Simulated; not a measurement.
# Zr2Ti2As2, PBE: a self-consistent calculation at fixed positions

Program: an electronic-structure code (development build), plane waves with its own PAW datasets. The cell is strained, with displaced atoms. It was generated, and needn't be a real material.

## Input

Lengths are in Å, energies in eV and positions fractional. Keys for the starting density, mixing and convergence are left out.

```yaml
crystal:
  lattice:
    - [0.04184, 3.809612, 0.076991]
    - [3.829868, 0.04184, -0.017552]
    - [1.970104, 1.775492, -7.497795]
  atoms:
    - { symbol: Zr, position: [0.373944, 0.365985, 0.323608] }
    - { symbol: Zr, position: [0.713821, 0.719416, 0.663694] }
    - { symbol: Ti, position: [0.440632, 0.965754, 0.048646] }
    - { symbol: Ti, position: [0.987134, 0.472074, 0.02405] }
    - { symbol: As, position: [0.155792, 0.168902, 0.744649] }
    - { symbol: As, position: [0.907635, 0.880784, 0.2617] }
kpoints:
  mp_grid: { grid: [5, 5, 3], shift: [0.5, 0.0, 0.0] }
magnetization:
  spin_polarized: false
scf:
  occupations: { method: fermi_dirac }
  lower_state_search: "off"
hamiltonian:
  pseudopotentials: { kind: paw }
  xc: pbe
basis:
  ecutwfc: 420
```

## Result

- Free energy: -23083.4759 eV per cell, -3847.2460 eV per atom (its zero depends on the PAW datasets)
- Energy extrapolated to zero smearing: -23083.3987 eV per cell
- Valence electrons: 78
- k-points at the start of the run: 38
- Spin: not polarised

Electrons near each atom are the smooth valence density's integral over a sphere (radii in Å: Zr 1.40, Ti 1.40, As 1.40). The spheres may overlap, only waves up to 11 Å⁻¹ are summed, and the values aren't ionic charges.

| Atom | Electrons |
|---|---|
| Zr 1 | 10.20 |
| Zr 2 | 9.98 |
| Ti 3 | 11.35 |
| Ti 4 | 11.18 |
| As 5 | 14.32 |
| As 6 | 14.66 |

Long-wave Fourier components of the smooth valence density, as its integral over the cell times exp(-iG·r), in electrons:

| h k l | d, Å | Re | Im |
|---|---|---|---|
| 0 0 1 | 7.523 | 9.67 | -5.36 |
| 0 0 2 | 3.761 | -15.5 | -7.34 |
| 1 0 0 | 3.726 | 9.51 | -3.76 |
| 0 1 1 | 3.720 | 8.58 | -2.04 |
| 0 1 0 | 3.702 | 7.43 | -0.14 |
| 1 0 1 | 3.655 | 6.95 | -2.57 |
| 1 0 -1 | 3.093 | -1.91 | -4.19 |
| 0 1 2 | 3.058 | -2.77 | -1.42 |
| 0 1 -1 | 3.029 | -5.75 | -0.10 |
| 1 0 2 | 2.975 | -3.87 | 1.58 |
| 1 1 1 | 2.730 | 13.5 | -14.6 |
| 1 -1 0 | 2.670 | 15.5 | -1.30 |
| 1 1 0 | 2.584 | -18.1 | -1.69 |
| 1 1 2 | 2.548 | -15.8 | 1.91 |

This state isn't known to be the ground state.
